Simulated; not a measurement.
# P2Y2, a composed functional: a self-consistent calculation at fixed positions

Program: an electronic-structure code (development build), plane waves with its own PAW datasets. The cell is strained, with displaced atoms. It was generated, and needn't be a real material.

## Input

Lengths are in Å, energies in eV and positions fractional. Keys for the starting density, mixing and convergence are left out.

```yaml
crystal:
  lattice:
    - [-5.736489, 2.831085, 2.944687]
    - [2.826328, 0.022021, 2.838833]
    - [2.882914, 2.894988, -0.034565]
  atoms:
    - { symbol: P, position: [0.997099, 0.997763, 0.981533] }
    - { symbol: P, position: [0.495035, 0.516558, 0.489155] }
    - { symbol: "Y", position: [0.251895, 0.760609, 0.727158] }
    - { symbol: "Y", position: [0.745071, 0.270996, 0.218203] }
kpoints:
  mp_grid: { grid: [2, 3, 3], shift: [0, 0, 0] }
magnetization:
  spin_polarized: false
scf:
  occupations: { method: cold, width: 0.0266 }
hamiltonian:
  pseudopotentials: { kind: paw }
  xc: { exchange: pbe, correlation: pbe, exx: { coeff: 0.057 } }
basis:
  ecutwfc: 420
```

## Result

The hybrid ran on the mesh above. Its free energy and density were then corrected to a 3×5×5 mesh, by adding the change that a PBE run showed between the two meshes.

- Free energy: -9216.6979 eV per cell, -2304.1745 eV per atom (its zero depends on the PAW datasets)
- Valence electrons: 32
- k-points at the start of the run: 10
- Spin: not polarised

Electrons near each atom are the smooth valence density's integral over a sphere (radii in Å: P 1.39, Y 1.40). The spheres may overlap, only waves up to 11 Å⁻¹ are summed, and the values aren't ionic charges.

| Atom | Electrons |
|---|---|
| P 1 | 4.58 |
| P 2 | 4.62 |
| Y 3 | 8.82 |
| Y 4 | 8.81 |

Long-wave Fourier components of the smooth valence density, as its integral over the cell times exp(-iG·r), in electrons:

| h k l | d, Å | Re | Im |
|---|---|---|---|
| 1 0 0 | 6.648 | -0.38 | -0.06 |
| 0 0 1 | 3.485 | 0.32 | 0.18 |
| 1 -1 -1 | 3.444 | 0.30 | -0.47 |
| 0 1 0 | 3.436 | -0.39 | 0.34 |
| 1 0 -1 | 3.357 | -6.97 | 1.60 |
| 2 0 0 | 3.324 | -7.08 | 0.01 |
| 0 1 1 | 3.303 | -7.07 | -0.63 |
| 1 -1 0 | 3.269 | -6.99 | -0.94 |
| 1 1 0 | 2.873 | 13.2 | -0.94 |
| 1 0 1 | 2.873 | 13.0 | 2.16 |
| 2 -1 -1 | 2.861 | 13.1 | -0.51 |
| 2 0 -1 | 2.668 | 0.12 | -0.12 |
| 1 1 1 | 2.633 | 0.13 | 0.22 |
| 2 -1 0 | 2.603 | 0.68 | -0.10 |

This state isn't known to be the ground state.
